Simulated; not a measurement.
# Zn8Mg4, PBE: a self-consistent calculation at fixed positions

Program: an electronic-structure code (development build), plane waves with its own PAW datasets. The cell is a known structure type with other elements put in, then strained and with its atoms displaced. It was generated, and needn't be a real material.

## Input

Lengths are in Å, energies in eV and positions fractional. Keys for the starting density, mixing and convergence are left out.

```yaml
crystal:
  lattice:
    - [7.563158, -0.045265, -0.061164]
    - [-0.031994, 5.523656, 0.021765]
    - [-0.032228, 0.016226, 3.905973]
  atoms:
    - { symbol: Zn, position: [0.211872, 0.044382, 0.744568] }
    - { symbol: Zn, position: [0.795564, 0.938009, 0.220553] }
    - { symbol: Zn, position: [0.712797, 0.439439, 0.251824] }
    - { symbol: Zn, position: [0.284001, 0.556259, 0.729342] }
    - { symbol: Zn, position: [0.066209, 0.331809, 0.234786] }
    - { symbol: Zn, position: [0.948645, 0.657404, 0.703472] }
    - { symbol: Zn, position: [0.555732, 0.166394, 0.726467] }
    - { symbol: Zn, position: [0.446604, 0.836058, 0.236504] }
    - { symbol: Mg, position: [0.386722, 0.273815, 0.272855] }
    - { symbol: Mg, position: [0.604877, 0.744473, 0.762254] }
    - { symbol: Mg, position: [0.880315, 0.240366, 0.711259] }
    - { symbol: Mg, position: [0.111476, 0.77083, 0.245317] }
kpoints:
  mp_grid: { grid: [3, 3, 5], shift: [0.0, 0.5, 0.0] }
magnetization:
  spin_polarized: false
scf:
  occupations: { method: gaussian, width: 0.0701 }
  lower_state_search: "off"
hamiltonian:
  pseudopotentials: { kind: paw }
  xc: pbe
basis:
  ecutwfc: 420
```

## Result

- Free energy: -34242.3781 eV per cell, -2853.5315 eV per atom (its zero depends on the PAW datasets)
- Energy extrapolated to zero smearing: -34242.3714 eV per cell
- Valence electrons: 136
- k-points at the start of the run: 23
- Spin: not polarised

Electrons near each atom are the smooth valence density's integral over a sphere (radii in Å: Zn 1.40, Mg 1.40). The spheres may overlap, only waves up to 11 Å⁻¹ are summed, and the values aren't ionic charges.

| Atom | Electrons |
|---|---|
| Zn 1 | 11.47 |
| Zn 2 | 11.46 |
| Zn 3 | 11.47 |
| Zn 4 | 11.50 |
| Zn 5 | 11.58 |
| Zn 6 | 11.65 |
| Zn 7 | 11.64 |
| Zn 8 | 11.61 |
| Mg 9 | 9.59 |
| Mg 10 | 9.55 |
| Mg 11 | 9.55 |
| Mg 12 | 9.61 |

Long-wave Fourier components of the smooth valence density, as its integral over the cell times exp(-iG·r), in electrons:

| h k l | d, Å | Re | Im |
|---|---|---|---|
| 1 0 0 | 7.562 | 0.13 | -1.03 |
| 0 1 0 | 5.523 | 0.01 | 0.42 |
| 1 -1 0 | 4.485 | -8.79 | -0.22 |
| 1 1 0 | 4.436 | -7.09 | 0.66 |
| 0 0 1 | 3.905 | -4.60 | -0.54 |
| 2 0 0 | 3.781 | 0.17 | -0.84 |
| 1 0 -1 | 3.493 | -4.45 | 1.56 |
| 1 0 1 | 3.447 | 1.82 | -0.06 |
| 0 1 1 | 3.201 | 2.82 | 3.13 |
| 0 1 -1 | 3.177 | 3.44 | 2.59 |
| 2 -1 0 | 3.137 | -2.99 | -2.12 |
| 2 1 0 | 3.103 | 4.12 | 1.47 |
| 1 -1 -1 | 2.969 | -0.18 | 8.00 |
| 1 1 -1 | 2.936 | 2.09 | -3.06 |

This state isn't known to be the ground state.
